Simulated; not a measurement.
# YB2Ir3, a composed functional: a self-consistent calculation at fixed positions

Program: an electronic-structure code (development build), plane waves with its own PAW datasets. The cell is a known structure type with other elements put in, then strained and with its atoms displaced. It was generated, and needn't be a real material.

## Input

Lengths are in Å, energies in eV and positions fractional. Keys for the starting density, mixing and convergence are left out.

```yaml
crystal:
  lattice:
    - [5.611471, -0.154945, -0.05302]
    - [-2.939922, 4.82425, 0.063924]
    - [-0.029291, 0.023867, 3.052421]
  atoms:
    - { symbol: "Y", position: [0.993054, 0.997491, 0.995891] }
    - { symbol: B, position: [0.343449, 0.676973, 0.004727] }
    - { symbol: B, position: [0.666972, 0.336283, 0.9863] }
    - { symbol: Ir, position: [0.505762, 0.996619, 0.496408], spin: 1.0 }
    - { symbol: Ir, position: [0.496784, 0.501952, 0.512637], spin: 1.0 }
    - { symbol: Ir, position: [0.00391, 0.508198, 0.484957], spin: -1.0 }
kpoints:
  mp_grid: { grid: [4, 4, 6], shift: [0, 0, 0] }
magnetization:
  spin_polarized: true
scf:
  occupations: { method: fermi_dirac }
hamiltonian:
  pseudopotentials: { kind: paw }
  xc: { preset: r2scan0, exx: 0.062 }
basis:
  ecutwfc: 500
```

## Result

- Free energy: -40020.4091 eV per cell, -6670.0682 eV per atom (its zero depends on the PAW datasets)
- Energy extrapolated to zero smearing: -40020.3886 eV per cell
- Valence electrons: 68
- k-points at the start of the run: 52
- Spin: collinear
- Total spin moment of the cell: about 0.0 μB

Electrons near each atom are the smooth valence density's integral over a sphere (radii in Å: Y 1.40, B 1.15, Ir 1.40). The spheres may overlap, only waves up to 11 Å⁻¹ are summed, and the values aren't ionic charges. The spin moments are the program's own, from other spheres that don't overlap.

| Atom | Electrons | Spin moment, μB |
|---|---|---|
| Y 1 | 8.88 | 0.00 |
| B 2 | 3.24 | 0.00 |
| B 3 | 3.12 | 0.00 |
| Ir 4 | 16.40 | 0.11 |
| Ir 5 | 16.28 | -0.09 |
| Ir 6 | 16.36 | -0.04 |

Long-wave Fourier components of the smooth valence density, as its integral over the cell times exp(-iG·r), in electrons:

| h k l | d, Å | Re | Im |
|---|---|---|---|
| 1 -1 0 | 4.947 | -8.02 | 1.08 |
| 0 1 0 | 4.741 | -7.83 | 1.38 |
| 1 0 0 | 4.711 | -8.03 | 0.30 |
| 0 0 1 | 3.052 | -22.2 | -0.16 |
| 1 -2 0 | 2.821 | -2.33 | 1.25 |
| 2 -1 0 | 2.802 | -2.36 | -1.10 |
| 1 1 0 | 2.690 | -2.32 | 0.98 |
| 1 -1 -1 | 2.626 | 11.8 | -2.22 |
| 0 1 1 | 2.584 | 11.8 | -0.59 |
| 1 0 -1 | 2.571 | 11.7 | 1.49 |
| 1 -1 1 | 2.570 | 11.7 | 1.34 |
| 1 0 1 | 2.552 | 11.3 | -0.92 |
| 0 1 -1 | 2.549 | 11.3 | -0.60 |
| 2 -2 0 | 2.473 | 26.8 | 0.23 |

This state isn't known to be the ground state.
